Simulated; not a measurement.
# F24Cd4Sn3Hg, r2SCAN: a self-consistent calculation at fixed positions

Program: an electronic-structure code (development build), plane waves with its own PAW datasets. The cell is a crystal's, with a point defect. It was generated, and needn't be a real material.

## Input

Lengths are in Å, energies in eV and positions fractional. Keys for the starting density, mixing and convergence are left out.

```yaml
crystal:
  lattice:
    - [7.926525, 4.620623, -0.018375]
    - [-0.004456, 6.149494, 4.804557]
    - [5.257144, -3.052348, 4.770806]
  atoms:
    - { symbol: F, position: [0.084686, 0.067278, 0.16459] }
    - { symbol: F, position: [0.087618, 0.561985, 0.696659] }
    - { symbol: F, position: [0.573003, 0.32071, 0.912422] }
    - { symbol: F, position: [0.59273, 0.835351, 0.416638] }
    - { symbol: F, position: [0.390069, 0.017278, 0.226409] }
    - { symbol: F, position: [0.379322, 0.525699, 0.709464] }
    - { symbol: F, position: [0.884588, 0.271626, 0.960212] }
    - { symbol: F, position: [0.89509, 0.781944, 0.444652] }
    - { symbol: F, position: [0.271068, 0.304068, 0.988119] }
    - { symbol: F, position: [0.279281, 0.778621, 0.459868] }
    - { symbol: F, position: [0.789683, 0.999409, 0.209615] }
    - { symbol: F, position: [0.772098, 0.539731, 0.705534] }
    - { symbol: F, position: [0.411132, 0.17131, 0.581161] }
    - { symbol: F, position: [0.412133, 0.68218, 0.077544] }
    - { symbol: F, position: [0.903877, 0.424621, 0.319507] }
    - { symbol: F, position: [0.904479, 0.922954, 0.83458] }
    - { symbol: F, position: [0.120323, 0.219377, 0.515806] }
    - { symbol: F, position: [0.13218, 0.716623, 0.01759] }
    - { symbol: F, position: [0.610621, 0.477904, 0.292746] }
    - { symbol: F, position: [0.601299, 0.967023, 0.780649] }
    - { symbol: F, position: [0.216983, 0.476775, 0.283677] }
    - { symbol: F, position: [0.21819, 0.988435, 0.767635] }
    - { symbol: F, position: [0.726503, 0.217917, 0.509848] }
    - { symbol: F, position: [0.723111, 0.725686, 0.021456] }
    - { symbol: Cd, position: [0.014195, 0.002444, 0.491673] }
    - { symbol: Cd, position: [0.001833, 0.508888, 0.994963] }
    - { symbol: Cd, position: [0.515109, 0.252489, 0.233711] }
    - { symbol: Cd, position: [0.494828, 0.752916, 0.754262] }
    - { symbol: Sn, position: [0.992971, 0.004575, 0.989464] }
    - { symbol: Hg, position: [0.01748, 0.496766, 0.495604] }
    - { symbol: Sn, position: [0.487435, 0.251651, 0.749631] }
    - { symbol: Sn, position: [0.49867, 0.75428, 0.256001] }
kpoints:
  mp_grid: { grid: [3, 3, 3], shift: [0.0, 0.5, 0.5] }
magnetization:
  spin_polarized: false
scf:
  occupations: { method: fermi_dirac, width: 0.0469 }
  lower_state_search: "off"
hamiltonian:
  pseudopotentials: { kind: paw }
  xc: r2scan
total_charge: 2
basis:
  ecutwfc: 500
```

## Result

- Free energy: -84456.0547 eV per cell, -2639.2517 eV per atom (its zero depends on the PAW datasets)
- Energy extrapolated to zero smearing: -84455.9794 eV per cell
- Valence electrons: 308
- k-points at the start of the run: 14
- Spin: not polarised

Electrons near each atom are the smooth valence density's integral over a sphere (radii in Å: F 0.96, Cd 1.40, Sn 1.40, Hg 1.40). The spheres may overlap, only waves up to 11 Å⁻¹ are summed, and the values aren't ionic charges.

| Atom | Electrons |
|---|---|
| F 1 | 6.68 |
| F 2 | 6.63 |
| F 3 | 6.74 |
| F 4 | 6.67 |
| F 5 | 6.72 |
| F 6 | 6.67 |
| F 7 | 6.71 |
| F 8 | 6.53 |
| F 9 | 6.69 |
| F 10 | 6.73 |
| F 11 | 6.68 |
| F 12 | 6.57 |
| F 13 | 6.71 |
| F 14 | 6.68 |
| F 15 | 6.52 |
| F 16 | 6.71 |
| F 17 | 6.61 |
| F 18 | 6.63 |
| F 19 | 6.67 |
| F 20 | 6.67 |
| F 21 | 6.65 |
| F 22 | 6.66 |
| F 23 | 6.61 |
| F 24 | 6.66 |
| Cd 25 | 18.23 |
| Cd 26 | 18.29 |
| Cd 27 | 18.17 |
| Cd 28 | 18.23 |
| Sn 29 | 12.59 |
| Hg 30 | 18.71 |
| Sn 31 | 12.55 |
| Sn 32 | 12.60 |

Long-wave Fourier components of the smooth valence density, as its integral over the cell times exp(-iG·r), in electrons:

| h k l | d, Å | Re | Im |
|---|---|---|---|
| 1 0 0 | 7.749 | 5.34 | -4.50 |
| 0 1 0 | 7.133 | -4.57 | 2.10 |
| 0 0 1 | 7.088 | -3.60 | -1.70 |
| 1 1 0 | 6.772 | -6.12 | 2.15 |
| 1 0 1 | 6.706 | -1.54 | 2.04 |
| 1 1 1 | 5.648 | 4.81 | 2.55 |
| 0 1 -1 | 5.300 | 2.94 | 2.79 |
| 0 1 1 | 4.794 | -14.7 | -0.10 |
| 1 -1 0 | 4.436 | -5.12 | 3.76 |
| 1 0 -1 | 4.433 | -8.52 | 4.27 |
| 1 1 -1 | 4.382 | 5.27 | 9.47 |
| 1 -1 1 | 4.367 | 5.19 | 2.28 |
| 2 1 1 | 4.365 | 4.46 | 3.85 |
| 2 1 0 | 4.179 | -5.36 | 1.31 |

This state isn't known to be the ground state.
